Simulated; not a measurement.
# Na5H5S10, PBE: a self-consistent calculation at fixed positions

Program: an electronic-structure code (development build), plane waves with its own PAW datasets. The cell is a slab in vacuum. It was generated, and needn't be a real material.

## Input

Lengths are in Å, energies in eV and positions fractional. Keys for the starting density, mixing and convergence are left out.

```yaml
crystal:
  lattice:
    - [3.503869, 0.0, 0.0]
    - [1.833442, -3.036439, 0.0]
    - [0.0, 0.0, 45.252068]
  atoms:
    - { symbol: Na, position: [0.345366, 0.504462, 0.021039] }
    - { symbol: Na, position: [0.041586, 0.148556, 0.160137] }
    - { symbol: Na, position: [0.599329, 0.852342, 0.310579] }
    - { symbol: Na, position: [0.257806, 0.561853, 0.458461] }
    - { symbol: Na, position: [0.777787, 0.319368, 0.592725] }
    - { symbol: H, position: [0.735661, 0.757818, 0.092823] }
    - { symbol: H, position: [0.287221, 0.500336, 0.239136] }
    - { symbol: H, position: [0.874249, 0.217651, 0.37953] }
    - { symbol: H, position: [0.461285, 0.945438, 0.528381] }
    - { symbol: H, position: [0.065762, 0.602757, 0.663903] }
    - { symbol: S, position: [0.084225, 0.168092, 0.062366] }
    - { symbol: S, position: [0.686244, 0.838514, 0.211926] }
    - { symbol: S, position: [0.240261, 0.574423, 0.34899] }
    - { symbol: S, position: [0.881405, 0.181335, 0.494901] }
    - { symbol: S, position: [0.392191, 0.946498, 0.639019] }
    - { symbol: S, position: [0.389962, 0.487225, 0.123328] }
    - { symbol: S, position: [0.98746, 0.200897, 0.272549] }
    - { symbol: S, position: [0.611192, 0.856239, 0.409971] }
    - { symbol: S, position: [0.101935, 0.65534, 0.556036] }
    - { symbol: S, position: [0.699727, 0.328153, 0.703033] }
kpoints:
  mp_grid: { grid: [6, 6, 1], shift: [0.0, 0.0, 0.0] }
magnetization:
  spin_polarized: false
scf:
  occupations: { method: fermi_dirac }
  lower_state_search: "off"
hamiltonian:
  pseudopotentials: { kind: paw }
  xc: pbe
basis:
  ecutwfc: 420
```

## Result

- Free energy: -16517.8235 eV per cell, -825.8912 eV per atom (its zero depends on the PAW datasets)
- Energy extrapolated to zero smearing: -16517.4804 eV per cell
- Valence electrons: 110
- k-points at the start of the run: 20
- Spin: not polarised

Electrons near each atom are the smooth valence density's integral over a sphere (radii in Å: Na 1.40, H 0.66, S 1.32). The spheres may overlap, only waves up to 11 Å⁻¹ are summed, and the values aren't ionic charges.

| Atom | Electrons |
|---|---|
| Na 1 | 8.33 |
| Na 2 | 8.41 |
| Na 3 | 8.55 |
| Na 4 | 8.46 |
| Na 5 | 8.45 |
| H 6 | 0.37 |
| H 7 | 0.38 |
| H 8 | 0.37 |
| H 9 | 0.37 |
| H 10 | 0.37 |
| S 11 | 4.98 |
| S 12 | 4.89 |
| S 13 | 4.97 |
| S 14 | 5.01 |
| S 15 | 4.93 |
| S 16 | 5.02 |
| S 17 | 4.97 |
| S 18 | 4.88 |
| S 19 | 5.02 |
| S 20 | 4.70 |

Long-wave Fourier components of the smooth valence density, as the integral over the cell of the density times exp(-iG·r), in electrons:

| h k l | d, Å | Re | Im |
|---|---|---|---|
| 0 0 1 | 45.252 | -22.5 | -29.8 |
| 0 0 2 | 22.626 | 7.92 | -22.1 |
| 0 0 3 | 15.084 | 7.05 | -2.34 |
| 0 0 4 | 11.313 | -2.07 | -6.54 |
| 0 0 5 | 9.050 | -1.09 | -5.27 |
| 0 0 6 | 7.542 | 8.23 | 3.90 |
| 0 0 7 | 6.465 | 14.3 | -20.9 |
| 0 0 8 | 5.657 | -7.64 | -0.91 |
| 0 0 9 | 5.028 | -1.73 | -14.6 |
| 0 0 10 | 4.525 | 1.43 | -3.20 |
| 0 0 11 | 4.114 | -6.01 | -5.30 |
| 0 0 12 | 3.771 | -2.31 | 3.78 |
| 0 0 13 | 3.481 | 7.15 | -6.30 |
| 0 0 14 | 3.232 | 0.07 | -10.9 |

This state isn't known to be the ground state.
